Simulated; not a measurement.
# Ti3Si4, r2SCAN: a self-consistent calculation at fixed positions

Program: an electronic-structure code (development build), plane waves with its own PAW datasets. The cell is a known structure type with other elements put in, at an estimated volume. It was generated, and needn't be a real material.

## Input

Lengths are in Å, energies in eV and positions fractional. Keys for the starting density, mixing and convergence are left out.

```yaml
crystal:
  lattice:
    - [0.0, 0.0, 3.546194]
    - [3.736108, 0.0, 0.0]
    - [1.868054, 8.37657, -1.773097]
  atoms:
    - { symbol: Ti, position: [0.18, 0.82, 0.36] }
    - { symbol: Ti, position: [0.82, 0.18, 0.64] }
    - { symbol: Ti, position: [0.5, 0.0, 0.0] }
    - { symbol: Si, position: [0.944, 0.556, 0.888] }
    - { symbol: Si, position: [0.056, 0.444, 0.112] }
    - { symbol: Si, position: [0.376, 0.624, 0.752] }
    - { symbol: Si, position: [0.624, 0.376, 0.248] }
kpoints:
  mp_grid: { grid: [5, 5, 2], shift: [0.5, 0.0, 0.0] }
magnetization:
  spin_polarized: false
scf:
  occupations: { method: fermi_dirac, width: 0.0451 }
  lower_state_search: "off"
hamiltonian:
  pseudopotentials: { kind: paw }
  xc: r2scan
basis:
  ecutwfc: 500
```

## Result

- Free energy: -10067.9797 eV per cell, -1438.2828 eV per atom (its zero depends on the PAW datasets)
- Energy extrapolated to zero smearing: -10067.9631 eV per cell
- Valence electrons: 52
- k-points at the start of the run: 26
- Spin: not polarised

Electrons near each atom are the smooth valence density's integral over a sphere (radii in Å: Ti 1.40, Si 1.40). The spheres may overlap, only waves up to 11 Å⁻¹ are summed, and the values aren't ionic charges.

| Atom | Electrons |
|---|---|
| Ti 1 | 10.66 |
| Ti 2 | 10.66 |
| Ti 3 | 10.98 |
| Si 4 | 4.61 |
| Si 5 | 4.61 |
| Si 6 | 3.99 |
| Si 7 | 3.99 |

Long-wave Fourier components of the smooth valence density, as its integral over the cell times exp(-iG·r), in electrons:

| h k l | d, Å | Re | Im |
|---|---|---|---|
| 0 0 1 | 8.377 | 2.23 | 0.00 |
| 0 0 2 | 4.188 | 2.14 | 0.00 |
| 0 1 0 | 3.647 | 9.72 | 0.00 |
| 0 1 1 | 3.647 | 9.72 | 0.00 |
| 1 0 0 | 3.469 | -0.51 | 0.00 |
| 1 0 -1 | 3.469 | -0.51 | 0.00 |
| 0 1 2 | 3.105 | -6.54 | 0.00 |
| 0 1 -1 | 3.105 | -6.55 | 0.00 |
| 1 0 1 | 2.994 | -18.6 | 0.00 |
| 1 0 -2 | 2.994 | -18.6 | 0.00 |
| 0 0 3 | 2.792 | 17.8 | 0.00 |
| 1 1 0 | 2.572 | 6.07 | 0.00 |
| 1 -1 -1 | 2.572 | 6.07 | 0.00 |
| 0 1 -2 | 2.494 | 17.0 | 0.00 |

This state isn't known to be the ground state.
